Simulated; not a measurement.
# Li16F15O, PBE: a self-consistent calculation at fixed positions

Program: an electronic-structure code (development build), plane waves with its own PAW datasets. The cell is a crystal's, with a point defect. It was generated, and needn't be a real material.

## Input

Lengths are in Å, energies in eV and positions fractional. Keys for the starting density, mixing and convergence are left out.

```yaml
crystal:
  lattice:
    - [-4.02733066, 4.02733066, 4.02733066]
    - [4.02733066, -4.02733066, 4.02733066]
    - [4.02733066, 4.02733066, -4.02733066]
  atoms:
    - { symbol: Li, position: [0.985974226, 0.985974226, 0.0] }
    - { symbol: Li, position: [0.985974226, 0.25, 0.735974226] }
    - { symbol: Li, position: [0.0, 0.5, 0.5] }
    - { symbol: Li, position: [0.0, 0.75, 0.25] }
    - { symbol: Li, position: [0.25, 0.985974226, 0.735974226] }
    - { symbol: Li, position: [0.25, 0.25, 0.5] }
    - { symbol: Li, position: [0.25, 0.514025774, 0.264025774] }
    - { symbol: Li, position: [0.25, 0.75, 0.0] }
    - { symbol: Li, position: [0.5, 0.0, 0.5] }
    - { symbol: Li, position: [0.514025774, 0.25, 0.264025774] }
    - { symbol: Li, position: [0.514025774, 0.514025774, 0.0] }
    - { symbol: Li, position: [0.5, 0.75, 0.75] }
    - { symbol: Li, position: [0.75, 0.0, 0.25] }
    - { symbol: Li, position: [0.75, 0.25, 0.0] }
    - { symbol: Li, position: [0.75, 0.5, 0.75] }
    - { symbol: Li, position: [0.75, 0.75, 0.5] }
    - { symbol: F, position: [0.5, 0.5, 0.5] }
    - { symbol: F, position: [0.5, 0.75, 0.25] }
    - { symbol: F, position: [0.5, 0.0, 0.0] }
    - { symbol: F, position: [0.5, 0.25, 0.75] }
    - { symbol: F, position: [0.75, 0.5, 0.25] }
    - { symbol: F, position: [0.75, 0.75, 0.0] }
    - { symbol: F, position: [0.75, 0.0, 0.75] }
    - { symbol: F, position: [0.75, 0.25, 0.5] }
    - { symbol: F, position: [0.0, 0.5, 0.0] }
    - { symbol: F, position: [0.0, 0.75, 0.75] }
    - { symbol: F, position: [0.0, 0.0, 0.5] }
    - { symbol: F, position: [0.0, 0.25, 0.25] }
    - { symbol: F, position: [0.25, 0.5, 0.75] }
    - { symbol: F, position: [0.25, 0.75, 0.5] }
    - { symbol: F, position: [0.25, 0.0, 0.25] }
    - { symbol: O, position: [0.25, 0.25, 0.0], spin: 1.0 }
kpoints:
  mp_grid: { grid: [3, 3, 3], shift: [0.0, 0.0, 0.0] }
magnetization:
  spin_polarized: true
scf:
  occupations: { method: fermi_dirac }
hamiltonian:
  pseudopotentials: { kind: paw }
  xc: pbe
basis:
  ecutwfc: 420
```

## Result

- Free energy: -16013.3865 eV per cell, -500.4183 eV per atom (its zero depends on the PAW datasets)
- Energy extrapolated to zero smearing: -16013.3570 eV per cell
- Valence electrons: 159
- k-points at the start of the run: 14 (the crystal's symmetry wasn't imposed)
- Spin: collinear
- Total spin moment of the cell: about 1.0 μB

Electrons near each atom are the smooth valence density's integral over a sphere (radii in Å: Li 1.40, F 0.96, O 0.95). The spheres may overlap, only waves up to 11 Å⁻¹ are summed, and the values aren't ionic charges. The spin moments are the program's own, from other spheres that don't overlap.

| Atom | Electrons | Spin moment, μB |
|---|---|---|
| Li 1 | 3.67 | 0.01 |
| Li 2 | 3.72 | 0.00 |
| Li 3 | 3.63 | 0.00 |
| Li 4 | 3.63 | 0.00 |
| Li 5 | 3.72 | 0.00 |
| Li 6 | 3.62 | 0.00 |
| Li 7 | 3.72 | 0.00 |
| Li 8 | 3.62 | 0.00 |
| Li 9 | 3.63 | 0.00 |
| Li 10 | 3.72 | 0.00 |
| Li 11 | 3.67 | 0.01 |
| Li 12 | 3.63 | 0.00 |
| Li 13 | 3.63 | 0.00 |
| Li 14 | 3.62 | 0.00 |
| Li 15 | 3.63 | 0.00 |
| Li 16 | 3.62 | 0.00 |
| F 17 | 6.76 | 0.00 |
| F 18 | 6.76 | 0.01 |
| F 19 | 6.76 | 0.00 |
| F 20 | 6.76 | 0.01 |
| F 21 | 6.76 | 0.01 |
| F 22 | 6.77 | 0.00 |
| F 23 | 6.76 | 0.01 |
| F 24 | 6.77 | 0.00 |
| F 25 | 6.76 | 0.00 |
| F 26 | 6.76 | 0.01 |
| F 27 | 6.76 | 0.00 |
| F 28 | 6.76 | 0.01 |
| F 29 | 6.76 | 0.01 |
| F 30 | 6.77 | 0.00 |
| F 31 | 6.76 | 0.01 |
| O 32 | 5.45 | 0.78 |

Long-wave Fourier components of the smooth valence density, as its integral over the cell times exp(-iG·r), in electrons:

| h k l | d, Å | Re | Im |
|---|---|---|---|
| 0 0 1 | 5.696 | -1.85 | 0.00 |
| 0 1 0 | 5.696 | 0.00 | 1.81 |
| 0 1 -1 | 5.696 | 0.00 | 1.81 |
| 1 0 0 | 5.696 | 0.00 | 1.81 |
| 1 0 -1 | 5.696 | 0.00 | 1.81 |
| 1 -1 0 | 5.696 | -1.85 | 0.00 |
| 1 1 -1 | 4.027 | 0.85 | 0.00 |
| 1 -1 1 | 4.027 | -1.07 | 0.00 |
| 1 -1 -1 | 4.027 | -1.07 | 0.00 |
| 0 1 1 | 3.288 | 0.00 | 1.72 |
| 0 1 -2 | 3.288 | 0.00 | 1.72 |
| 0 2 -1 | 3.288 | 1.61 | 0.00 |
| 1 0 1 | 3.288 | 0.00 | 1.72 |
| 1 0 -2 | 3.288 | 0.00 | 1.72 |

This state isn't known to be the ground state.
